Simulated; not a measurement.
# Rh2YSi2, a composed functional: a self-consistent calculation at fixed positions

Program: an electronic-structure code (development build), plane waves with its own PAW datasets. The cell is disordered. It was generated, and needn't be a real material.

## Input

Lengths are in Å, energies in eV and positions fractional. Keys for the starting density, mixing and convergence are left out.

```yaml
crystal:
  lattice:
    - [4.690209, -0.305376, -0.011396]
    - [0.059915, 4.296504, 0.454376]
    - [0.639881, -0.010577, 4.226188]
  atoms:
    - { symbol: Rh, position: [0.307003, 0.12784, 0.378928] }
    - { symbol: Rh, position: [0.761364, 0.61295, 0.456481] }
    - { symbol: "Y", position: [0.865244, 0.184473, 0.9869] }
    - { symbol: Si, position: [0.371319, 0.91965, 0.895438] }
    - { symbol: Si, position: [0.235454, 0.59323, 0.597602] }
kpoints:
  mp_grid: { grid: [4, 4, 4], shift: [0.5, 0.0, 0.5] }
magnetization:
  spin_polarized: false
scf:
  occupations: { method: cold, width: 0.0163 }
  lower_state_search: "off"
hamiltonian:
  pseudopotentials: { kind: paw }
  xc: { exchange: b88, correlation: lda }
basis:
  ecutwfc: 420
```

## Result

- Free energy: -18153.2626 eV per cell, -3630.6525 eV per atom (its zero depends on the PAW datasets)
- Energy extrapolated to zero smearing: -18153.2627 eV per cell
- Valence electrons: 53
- k-points at the start of the run: 32
- Spin: not polarised

Electrons near each atom are the smooth valence density's integral over a sphere (radii in Å: Rh 1.40, Y 1.40, Si 1.40). The spheres may overlap, only waves up to 11 Å⁻¹ are summed, and the values aren't ionic charges.

| Atom | Electrons |
|---|---|
| Rh 1 | 16.71 |
| Rh 2 | 16.36 |
| Y 3 | 9.14 |
| Si 4 | 3.95 |
| Si 5 | 4.11 |

Long-wave Fourier components of the smooth valence density, as its integral over the cell times exp(-iG·r), in electrons:

| h k l | d, Å | Re | Im |
|---|---|---|---|
| 1 0 0 | 4.638 | -0.18 | 2.55 |
| 0 1 0 | 4.288 | 2.15 | -5.38 |
| 0 0 1 | 4.201 | -15.4 | -9.63 |
| 1 0 1 | 3.383 | 1.92 | 3.85 |
| 1 -1 0 | 3.260 | 7.14 | -13.7 |
| 0 1 1 | 3.185 | 2.59 | -9.32 |
| 1 1 0 | 3.048 | -12.4 | -13.9 |
| 1 0 -1 | 2.900 | 7.76 | -1.21 |
| 0 1 -1 | 2.845 | 9.24 | -2.99 |
| 1 1 1 | 2.711 | 12.8 | 15.5 |
| 1 -1 1 | 2.604 | -18.8 | 11.7 |
| 1 -1 -1 | 2.548 | -1.89 | 21.5 |
| 2 0 0 | 2.319 | -15.2 | 10.5 |
| 1 1 -1 | 2.279 | 17.6 | -0.65 |

This state isn't known to be the ground state.
